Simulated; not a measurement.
# Mn2Al2P2, a composed functional: a self-consistent calculation at fixed positions

Program: an electronic-structure code (development build), plane waves with its own PAW datasets. The cell is a known structure type with other elements put in, then strained and with its atoms displaced. It was generated, and needn't be a real material.

## Input

Lengths are in Å, energies in eV and positions fractional. Keys for the starting density, mixing and convergence are left out.

```yaml
crystal:
  lattice:
    - [3.870489, 0.067218, -0.062735]
    - [0.067218, 4.005478, 0.01778]
    - [-0.095096, 0.026951, 5.844787]
  atoms:
    - { symbol: Mn, position: [0.002169, 0.027596, 0.012489], spin: 4.5 }
    - { symbol: Mn, position: [0.462031, 0.497031, 0.996447], spin: -4.5 }
    - { symbol: Al, position: [0.503544, 0.014804, 0.731649] }
    - { symbol: Al, position: [0.97897, 0.476675, 0.287971] }
    - { symbol: P, position: [0.467598, 0.042854, 0.269816] }
    - { symbol: P, position: [0.016569, 0.52152, 0.729345] }
kpoints:
  mp_grid: { grid: [5, 5, 3], shift: [0, 0, 0] }
magnetization:
  spin_polarized: true
scf:
  occupations: { method: gaussian, width: 0.1621 }
hamiltonian:
  pseudopotentials: { kind: paw }
  xc:
    exchange: pbe
    correlation: pbe
    exx: { coeff: 0.326, omega: 0.204 }
basis:
  ecutwfc: 420
```

## Result

- Free energy: -10383.2397 eV per cell, -1730.5400 eV per atom (its zero depends on the PAW datasets)
- Energy extrapolated to zero smearing: -10383.2337 eV per cell
- Valence electrons: 46
- k-points at the start of the run: 38
- Spin: collinear
- Total spin moment of the cell: about 4.3 μB

Electrons near each atom are the smooth valence density's integral over a sphere (radii in Å: Mn 1.40, Al 1.40, P 1.39). The spheres may overlap, only waves up to 11 Å⁻¹ are summed, and the values aren't ionic charges. The spin moments are the program's own, from other spheres that don't overlap.

| Atom | Electrons | Spin moment, μB |
|---|---|---|
| Mn 1 | 14.79 | 3.37 |
| Mn 2 | 14.97 | 1.36 |
| Al 3 | 2.18 | -0.12 |
| Al 4 | 2.20 | -0.10 |
| P 5 | 4.73 | -0.03 |
| P 6 | 4.68 | -0.04 |

Long-wave Fourier components of the smooth valence density, as its integral over the cell times exp(-iG·r), in electrons:

| h k l | d, Å | Re | Im |
|---|---|---|---|
| 0 0 1 | 5.842 | 25.3 | -0.71 |
| 0 1 0 | 4.004 | -0.31 | -2.99 |
| 1 0 0 | 3.867 | 0.29 | -3.67 |
| 0 1 1 | 3.318 | -1.23 | -6.00 |
| 0 1 -1 | 3.287 | 0.87 | 1.82 |
| 1 0 -1 | 3.274 | 0.20 | -4.40 |
| 1 0 1 | 3.177 | 0.02 | -1.07 |
| 0 0 2 | 2.921 | 16.4 | -1.04 |
| 1 1 0 | 2.830 | 15.9 | 1.13 |
| 1 -1 0 | 2.735 | 16.1 | 3.01 |
| 1 1 -1 | 2.564 | 19.1 | 1.11 |
| 1 1 1 | 2.530 | 17.9 | 0.14 |
| 1 -1 -1 | 2.506 | 18.6 | 4.16 |
| 1 -1 1 | 2.449 | 17.5 | 2.84 |

A later search on this cell and these settings reached a state 180 meV per atom lower, so the state above isn't the ground state.
